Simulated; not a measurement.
# O2, PBE: a self-consistent calculation at fixed positions

Program: an electronic-structure code (development build), plane waves with its own PAW datasets. The system is an isolated atom, molecule or cluster in a periodic box.

## Input

Lengths are in Å, energies in eV and positions fractional. Keys for the starting density, mixing and convergence are left out.

```yaml
crystal:
  lattice:
    - [6.911449, 0.0, 0.0]
    - [0.0, 6.823754, 0.0]
    - [0.0, 0.0, 8.070426]
  atoms:
    - { symbol: O, position: [0.589682, 0.954575, 0.03521] }
    - { symbol: O, position: [0.821221, 0.997801, 0.080548] }
kpoints:
  mp_grid: { grid: [1, 1, 1], shift: [0.0, 0.0, 0.0] }
magnetization:
  spin_polarized: false
scf:
  occupations: { method: fermi_dirac }
  lower_state_search: "off"
hamiltonian:
  pseudopotentials: { kind: paw }
  xc: pbe
basis:
  ecutwfc: 420
```

## Result

- Free energy: -1126.1945 eV per cell, -563.0972 eV per atom (its zero depends on the PAW datasets)
- Energy extrapolated to zero smearing: -1126.0558 eV per cell
- Valence electrons: 12
- k-points at the start of the run: 1
- Spin: not polarised

Electrons near each atom are the smooth valence density's integral over a sphere (radii in Å: O 0.95). The spheres may overlap, only waves up to 11 Å⁻¹ are summed, and the values aren't ionic charges.

| Atom | Electrons |
|---|---|
| O 1 | 5.12 |
| O 2 | 5.12 |

Long-wave Fourier components of the smooth valence density, as its integral over the cell times exp(-iG·r), in electrons:

| h k l | d, Å | Re | Im |
|---|---|---|---|
| 0 0 1 | 8.070 | 10.5 | -4.00 |
| 1 0 0 | 6.911 | -2.31 | 8.04 |
| 0 1 0 | 6.824 | 10.9 | 1.64 |
| 1 0 1 | 5.250 | 0.57 | 6.84 |
| 1 0 -1 | 5.250 | -5.30 | 7.07 |
| 0 1 1 | 5.211 | 9.91 | -2.15 |
| 0 1 -1 | 5.211 | 9.18 | 5.17 |
| 1 1 0 | 4.856 | -2.82 | 6.16 |
| 1 -1 0 | 4.856 | -1.12 | 8.54 |
| 1 1 1 | 4.161 | -0.35 | 5.30 |
| 1 1 -1 | 4.161 | -5.29 | 5.20 |
| 1 -1 1 | 4.161 | 1.70 | 7.13 |
| 1 -1 -1 | 4.161 | -4.20 | 7.81 |
| 0 0 2 | 4.035 | 6.96 | -6.20 |

This state isn't known to be the ground state.
